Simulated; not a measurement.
# HoN2H6, r2SCAN: a self-consistent calculation at fixed positions

Program: an electronic-structure code (development build), plane waves with its own PAW datasets. The system is an isolated atom, molecule or cluster in a periodic box.

## Input

Lengths are in Å, energies in eV and positions fractional. Keys for the starting density, mixing and convergence are left out.

```yaml
crystal:
  lattice:
    - [12.757057, 0.0, 0.0]
    - [0.0, 12.757057, 0.0]
    - [0.0, 0.0, 12.757057]
  atoms:
    - { symbol: Ho, position: [0.5, 0.5, 0.5] }
    - { symbol: "N", position: [0.665264324, 0.5, 0.614648906] }
    - { symbol: H, position: [0.64639551, 0.5, 0.692346324] }
    - { symbol: H, position: [0.710174146, 0.435398926, 0.600410574] }
    - { symbol: H, position: [0.710174146, 0.564601074, 0.600410574] }
    - { symbol: "N", position: [0.334735676, 0.5, 0.614648906] }
    - { symbol: H, position: [0.35360449, 0.5, 0.692346324] }
    - { symbol: H, position: [0.289825854, 0.564601074, 0.600410574] }
    - { symbol: H, position: [0.289825854, 0.435398926, 0.600410574] }
kpoints:
  mp_grid: { grid: [1, 1, 1], shift: [0.0, 0.0, 0.0] }
magnetization:
  spin_polarized: false
scf:
  occupations: { method: gaussian, width: 0.0212 }
  lower_state_search: "off"
hamiltonian:
  pseudopotentials: { kind: paw }
  xc: r2scan
basis:
  ecutwfc: 500
```

## Result

- Free energy: -12193.3605 eV per cell, -1354.8178 eV per atom (its zero depends on the PAW datasets)
- Energy extrapolated to zero smearing: -12193.3513 eV per cell
- Valence electrons: 37
- k-points at the start of the run: 1
- Spin: not polarised

Electrons near each atom are the smooth valence density's integral over a sphere (radii in Å: Ho 1.40, N 1.02, H 0.66). The spheres may overlap, only waves up to 11 Å⁻¹ are summed, and the values aren't ionic charges.

| Atom | Electrons |
|---|---|
| Ho 1 | 18.89 |
| N 2 | 5.49 |
| H 3 | 0.95 |
| H 4 | 0.95 |
| H 5 | 0.95 |
| N 6 | 5.49 |
| H 7 | 0.95 |
| H 8 | 0.95 |
| H 9 | 0.95 |

Long-wave Fourier components of the smooth valence density, as its integral over the cell times exp(-iG·r), in electrons:

| h k l | d, Å | Re | Im |
|---|---|---|---|
| 0 0 1 | 12.757 | -31.5 | 10.2 |
| 0 1 0 | 12.757 | -35.4 | 0.00 |
| 1 0 0 | 12.757 | -27.6 | 0.00 |
| 0 1 1 | 9.021 | 30.2 | -9.84 |
| 0 1 -1 | 9.021 | 30.2 | 9.84 |
| 1 0 1 | 9.021 | 24.6 | -4.69 |
| 1 0 -1 | 9.021 | 24.6 | 4.69 |
| 1 1 0 | 9.021 | 26.5 | 0.00 |
| 1 -1 0 | 9.021 | 26.5 | 0.00 |
| 1 1 1 | 7.365 | -23.8 | 4.56 |
| 1 1 -1 | 7.365 | -23.8 | -4.56 |
| 1 -1 1 | 7.365 | -23.8 | 4.56 |
| 1 -1 -1 | 7.365 | -23.8 | -4.56 |
| 0 0 2 | 6.378 | 19.6 | -13.4 |

A later search on this cell and these settings reached a state 8.8 meV per atom lower, so the state above isn't the ground state.
